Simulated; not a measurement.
# Rh6P4Mg, r2SCAN: a self-consistent calculation at fixed positions

Program: an electronic-structure code (development build), plane waves with its own PAW datasets. The cell is a slab in vacuum. It was generated, and needn't be a real material.

## Input

Lengths are in Å, energies in eV and positions fractional. Keys for the starting density, mixing and convergence are left out.

```yaml
crystal:
  lattice:
    - [6.92193, 0.0, 0.0]
    - [0.025507, -3.519298, 0.0]
    - [0.0, 0.0, 22.13662699]
  atoms:
    - { symbol: Rh, position: [0.457492, 0.464973, 0.51515105] }
    - { symbol: Rh, position: [0.655483, 0.492412, 0.39964377] }
    - { symbol: Rh, position: [0.223302, 0.539087, 0.38397901] }
    - { symbol: Rh, position: [0.9601, 0.024928, 0.6005069] }
    - { symbol: Rh, position: [0.137798, 0.974818, 0.4864805] }
    - { symbol: Rh, position: [0.709713, 0.021936, 0.47950444] }
    - { symbol: P, position: [0.42472, 0.989268, 0.42743899] }
    - { symbol: Mg, position: [0.474167, 0.98154, 0.616021] }
    - { symbol: P, position: [0.937614, 0.497008, 0.43751314] }
    - { symbol: P, position: [0.732138, 0.468882, 0.55769481] }
    - { symbol: P, position: [0.151541, 0.489415, 0.56825756] }
kpoints:
  mp_grid: { grid: [3, 5, 1], shift: [0.0, 0.0, 0.0] }
magnetization:
  spin_polarized: false
scf:
  occupations: { method: fermi_dirac }
  lower_state_search: "off"
hamiltonian:
  pseudopotentials: { kind: paw }
  xc: r2scan
efield:
  axis: 3
  dipole_correction: true
basis:
  ecutwfc: 500
```

## Result

- Free energy: -43455.9016 eV per cell, -3950.5365 eV per atom (its zero depends on the PAW datasets)
- Energy extrapolated to zero smearing: -43455.8061 eV per cell
- Valence electrons: 132
- k-points at the start of the run: 8
- Spin: not polarised

Electrons near each atom are the smooth valence density's integral over a sphere (radii in Å: Rh 1.40, P 1.39, Mg 1.40). The spheres may overlap, only waves up to 11 Å⁻¹ are summed, and the values aren't ionic charges.

| Atom | Electrons |
|---|---|
| Rh 1 | 16.74 |
| Rh 2 | 16.62 |
| Rh 3 | 16.27 |
| Rh 4 | 16.38 |
| Rh 5 | 16.46 |
| Rh 6 | 16.84 |
| P 7 | 5.18 |
| Mg 8 | 8.74 |
| P 9 | 5.17 |
| P 10 | 5.12 |
| P 11 | 4.91 |

Long-wave Fourier components of the smooth valence density, as the integral over the cell of the density times exp(-iG·r), in electrons:

| h k l | d, Å | Re | Im |
|---|---|---|---|
| 0 0 1 | 22.137 | -115 | -6.88 |
| 0 0 2 | 11.068 | 73.6 | 10.9 |
| 0 0 3 | 7.379 | -26.0 | -10.9 |
| 1 0 0 | 6.922 | -6.66 | -0.48 |
| 1 0 1 | 6.606 | 3.53 | 4.93 |
| 1 0 -1 | 6.606 | 9.15 | -6.07 |
| 1 0 2 | 5.869 | -2.71 | -6.14 |
| 1 0 -2 | 5.869 | -8.58 | 11.6 |
| 0 0 4 | 5.534 | -7.45 | 7.92 |
| 1 0 3 | 5.048 | 5.56 | 4.90 |
| 1 0 -3 | 5.048 | 4.81 | -12.3 |
| 0 0 5 | 4.427 | 16.7 | -4.49 |
| 1 0 4 | 4.322 | -10.8 | -2.68 |
| 1 0 -4 | 4.322 | 0.08 | 6.42 |

This state isn't known to be the ground state.
